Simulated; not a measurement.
# In2O6B2, PBE0: a self-consistent calculation at fixed positions

Program: an electronic-structure code (development build), plane waves with its own PAW datasets. The cell is strained, with displaced atoms. It was generated, and needn't be a real material.

## Input

Lengths are in Å, energies in eV and positions fractional. Keys for the starting density, mixing and convergence are left out.

```yaml
crystal:
  lattice:
    - [2.452773, 4.229738, 0.032224]
    - [-2.386143, 4.191269, 0.023789]
    - [-2.39935, 1.418777, 5.208419]
  atoms:
    - { symbol: In, position: [0.007848, 0.999238, 0.997397] }
    - { symbol: In, position: [0.497793, 0.001298, 0.504148] }
    - { symbol: O, position: [0.965082, 0.782611, 0.747716] }
    - { symbol: O, position: [0.252203, 0.218194, 0.750425] }
    - { symbol: O, position: [0.542725, 0.494787, 0.751536] }
    - { symbol: O, position: [0.036885, 0.219088, 0.239582] }
    - { symbol: O, position: [0.74831, 0.790155, 0.250163] }
    - { symbol: O, position: [0.459335, 0.502635, 0.247251] }
    - { symbol: B, position: [0.242171, 0.508534, 0.749671] }
    - { symbol: B, position: [0.744352, 0.508358, 0.245342] }
kpoints:
  mp_grid: { grid: [3, 3, 2], shift: [0, 0, 0] }
magnetization:
  spin_polarized: false
scf:
  occupations: { method: gaussian, width: 0.1327 }
hamiltonian:
  pseudopotentials: { kind: paw }
  xc: pbe0
basis:
  ecutwfc: 420
```

## Result

The hybrid ran on the mesh above. Its free energy and density were then corrected to a 5×5×4 mesh, by adding the change that a PBE run showed between the two meshes.

- Free energy: -14923.9643 eV per cell, -1492.3964 eV per atom (its zero depends on the PAW datasets)
- Valence electrons: 68
- k-points at the start of the run: 10
- Spin: not polarised

Electrons near each atom are the smooth valence density's integral over a sphere (radii in Å: In 1.40, O 0.95, B 1.15). The spheres may overlap, only waves up to 11 Å⁻¹ are summed, and the values aren't ionic charges.

| Atom | Electrons |
|---|---|
| In 1 | 11.53 |
| In 2 | 11.50 |
| O 3 | 5.96 |
| O 4 | 5.93 |
| O 5 | 5.87 |
| O 6 | 5.88 |
| O 7 | 5.91 |
| O 8 | 5.90 |
| B 9 | 5.30 |
| B 10 | 4.99 |

Long-wave Fourier components of the smooth valence density, as the integral over the cell of the density times exp(-iG·r), in electrons:

| h k l | d, Å | Re | Im |
|---|---|---|---|
| 0 0 1 | 5.203 | 0.51 | 0.44 |
| 1 0 0 | 4.087 | -0.02 | -0.58 |
| 1 1 0 | 4.051 | -0.35 | -0.16 |
| 0 1 1 | 4.029 | 0.08 | -0.16 |
| 1 1 1 | 3.726 | 8.95 | -0.77 |
| 1 0 -1 | 3.700 | 9.24 | -0.44 |
| 0 1 0 | 3.670 | 8.50 | -0.03 |
| 1 0 1 | 2.880 | 21.3 | -0.28 |
| 0 1 2 | 2.853 | 21.1 | -0.18 |
| 1 1 -1 | 2.843 | 21.3 | -0.65 |
| 0 0 2 | 2.602 | -13.2 | -0.88 |
| 1 1 2 | 2.524 | -0.11 | -0.12 |
| 1 0 -2 | 2.499 | 0.11 | -0.39 |
| 0 1 -1 | 2.494 | -0.24 | -0.36 |

This state isn't known to be the ground state.
